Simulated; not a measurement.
# Te12, PBEsol: a self-consistent calculation at fixed positions

Program: an electronic-structure code (development build), plane waves with its own PAW datasets. The cell is strained, with displaced atoms. It was generated, and needn't be a real material.

## Input

Lengths are in Å, energies in eV and positions fractional. Keys for the starting density, mixing and convergence are left out.

```yaml
crystal:
  lattice:
    - [4.356641, -0.006541, -5.805215]
    - [-4.32449, 7.441275, 0.032687]
    - [4.256434, -0.014189, 5.729883]
  atoms:
    - { symbol: Te, position: [0.480274, 0.010137, 0.8268] }
    - { symbol: Te, position: [0.490941, 0.507688, 0.801682] }
    - { symbol: Te, position: [0.967606, 0.003633, 0.304472] }
    - { symbol: Te, position: [0.969058, 0.519602, 0.305746] }
    - { symbol: Te, position: [0.148087, 0.13549, 0.814114] }
    - { symbol: Te, position: [0.173796, 0.633211, 0.842284] }
    - { symbol: Te, position: [0.693278, 0.14011, 0.353628] }
    - { symbol: Te, position: [0.670657, 0.631268, 0.350957] }
    - { symbol: Te, position: [0.361864, 0.366496, 0.356884] }
    - { symbol: Te, position: [0.380971, 0.880352, 0.386722] }
    - { symbol: Te, position: [0.877355, 0.373887, 0.884263] }
    - { symbol: Te, position: [0.853249, 0.886101, 0.881568] }
kpoints:
  mp_grid: { grid: [3, 3, 3], shift: [0.0, 0.5, 0.0] }
magnetization:
  spin_polarized: false
scf:
  occupations: { method: fermi_dirac }
  lower_state_search: "off"
hamiltonian:
  pseudopotentials: { kind: paw }
  xc: pbesol
basis:
  ecutwfc: 420
```

## Result

- Free energy: -82816.9328 eV per cell, -6901.4111 eV per atom (its zero depends on the PAW datasets)
- Energy extrapolated to zero smearing: -82816.9195 eV per cell
- Valence electrons: 192
- k-points at the start of the run: 14
- Spin: not polarised

Electrons near each atom are the smooth valence density's integral over a sphere (radii in Å: Te 1.40). The spheres may overlap, only waves up to 11 Å⁻¹ are summed, and the values aren't ionic charges.

| Atom | Electrons |
|---|---|
| Te 1 | 14.04 |
| Te 2 | 14.03 |
| Te 3 | 14.15 |
| Te 4 | 14.13 |
| Te 5 | 14.05 |
| Te 6 | 14.05 |
| Te 7 | 14.11 |
| Te 8 | 14.13 |
| Te 9 | 14.08 |
| Te 10 | 14.06 |
| Te 11 | 14.11 |
| Te 12 | 14.11 |

Long-wave Fourier components of the smooth valence density, as its integral over the cell times exp(-iG·r), in electrons:

| h k l | d, Å | Re | Im |
|---|---|---|---|
| 0 1 0 | 7.431 | 0.98 | -1.11 |
| 1 -1 0 | 6.310 | 0.95 | 4.79 |
| 1 0 0 | 6.295 | 1.96 | 5.37 |
| 0 1 -1 | 6.227 | -1.32 | -1.56 |
| 0 0 1 | 6.205 | -0.70 | 0.21 |
| 1 0 -1 | 5.767 | 0.66 | 2.62 |
| 1 1 -1 | 4.559 | -4.31 | 1.18 |
| 1 -1 -1 | 4.553 | 0.58 | 2.27 |
| 1 -1 1 | 4.306 | -4.64 | 2.07 |
| 1 -2 0 | 4.042 | -0.93 | 7.47 |
| 1 1 0 | 4.030 | 0.30 | -0.85 |
| 0 2 -1 | 4.022 | 0.92 | 3.01 |
| 0 1 1 | 4.004 | -0.03 | 1.11 |
| 1 -2 1 | 3.733 | 36.8 | 1.84 |

This state isn't known to be the ground state.
